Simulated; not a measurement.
# Sb12Ti7YCu4, RPBE: a self-consistent calculation at fixed positions

Program: an electronic-structure code (development build), plane waves with its own PAW datasets. The cell is a crystal's, with a point defect. It was generated, and needn't be a real material.

## Input

Lengths are in Å, energies in eV and positions fractional. Keys for the starting density, mixing and convergence are left out.

```yaml
crystal:
  lattice:
    - [7.511762, -0.14174, 0.111405]
    - [-0.14174, 7.998786, 0.117158]
    - [0.122718, 0.129055, 8.53044]
  atoms:
    - { symbol: Sb, position: [0.98871, 0.259807, 0.3776] }
    - { symbol: Sb, position: [0.001941, 0.75935, 0.407095] }
    - { symbol: Sb, position: [0.511419, 0.24585, 0.372247] }
    - { symbol: Sb, position: [0.500249, 0.749178, 0.376141] }
    - { symbol: Sb, position: [0.261697, 0.976977, 0.616972] }
    - { symbol: Sb, position: [0.262702, 0.496323, 0.612513] }
    - { symbol: Sb, position: [0.763102, 0.011287, 0.618848] }
    - { symbol: Sb, position: [0.749103, 0.482142, 0.615039] }
    - { symbol: Ti, position: [0.010056, 0.25756, 0.736475] }
    - { symbol: Ti, position: [0.996865, 0.748412, 0.724468] }
    - { symbol: Ti, position: [0.475269, 0.251091, 0.716507] }
    - { symbol: Ti, position: [0.496804, 0.742837, 0.716813] }
    - { symbol: Ti, position: [0.250838, 0.992539, 0.255467] }
    - { symbol: Ti, position: [0.258768, 0.506464, 0.260236] }
    - { symbol: Ti, position: [0.753212, 0.004552, 0.264557] }
    - { symbol: "Y", position: [0.738628, 0.512306, 0.274348] }
    - { symbol: Sb, position: [0.260439, 0.257801, 0.007352] }
    - { symbol: Sb, position: [0.237796, 0.762605, 0.991492] }
    - { symbol: Sb, position: [0.768458, 0.249316, 0.012041] }
    - { symbol: Sb, position: [0.757029, 0.766292, 0.993886] }
    - { symbol: Cu, position: [0.980375, 0.995714, 0.008288] }
    - { symbol: Cu, position: [0.999012, 0.510888, 0.010037] }
    - { symbol: Cu, position: [0.506116, 0.00404, 0.991022] }
    - { symbol: Cu, position: [0.509117, 0.484223, 0.985661] }
kpoints:
  mp_grid: { grid: [3, 3, 2], shift: [0.5, 0.0, 0.0] }
magnetization:
  spin_polarized: false
scf:
  occupations: { method: fermi_dirac }
  lower_state_search: "off"
hamiltonian:
  pseudopotentials: { kind: paw }
  xc: rpbe
basis:
  ecutwfc: 420
```

## Result

- Free energy: -125828.4142 eV per cell, -5242.8506 eV per atom (its zero depends on the PAW datasets)
- Energy extrapolated to zero smearing: -125828.1064 eV per cell
- Valence electrons: 351
- k-points at the start of the run: 10
- Spin: not polarised

Electrons near each atom are the smooth valence density's integral over a sphere (radii in Å: Sb 1.40, Ti 1.40, Y 1.40, Cu 1.40). The spheres may overlap, only waves up to 11 Å⁻¹ are summed, and the values aren't ionic charges.

| Atom | Electrons |
|---|---|
| Sb 1 | 13.16 |
| Sb 2 | 13.21 |
| Sb 3 | 13.22 |
| Sb 4 | 13.25 |
| Sb 5 | 13.18 |
| Sb 6 | 13.23 |
| Sb 7 | 13.14 |
| Sb 8 | 13.21 |
| Ti 9 | 10.69 |
| Ti 10 | 10.80 |
| Ti 11 | 10.76 |
| Ti 12 | 10.74 |
| Ti 13 | 10.65 |
| Ti 14 | 10.66 |
| Ti 15 | 10.76 |
| Y 16 | 9.18 |
| Sb 17 | 13.17 |
| Sb 18 | 13.17 |
| Sb 19 | 13.23 |
| Sb 20 | 13.23 |
| Cu 21 | 18.61 |
| Cu 22 | 18.49 |
| Cu 23 | 18.43 |
| Cu 24 | 18.44 |

Long-wave Fourier components of the smooth valence density, as its integral over the cell times exp(-iG·r), in electrons:

| h k l | d, Å | Re | Im |
|---|---|---|---|
| 0 0 1 | 8.525 | 34.9 | 0.82 |
| 0 1 0 | 7.992 | 2.28 | -0.05 |
| 1 0 0 | 7.506 | 0.17 | 2.13 |
| 0 1 1 | 5.921 | 0.44 | -5.18 |
| 0 1 -1 | 5.743 | 5.62 | 0.09 |
| 1 0 1 | 5.719 | 4.89 | 0.54 |
| 1 -1 0 | 5.576 | -1.89 | 0.01 |
| 1 0 -1 | 5.551 | 0.84 | 3.66 |
| 1 1 0 | 5.372 | 6.13 | 8.75 |
| 1 -1 1 | 4.668 | 5.96 | 1.79 |
| 1 -1 -1 | 4.664 | -0.73 | -2.34 |
| 1 1 1 | 4.634 | -4.16 | 4.19 |
| 1 1 -1 | 4.461 | -4.80 | 6.22 |
| 0 0 2 | 4.262 | 51.3 | -6.42 |

This state isn't known to be the ground state.
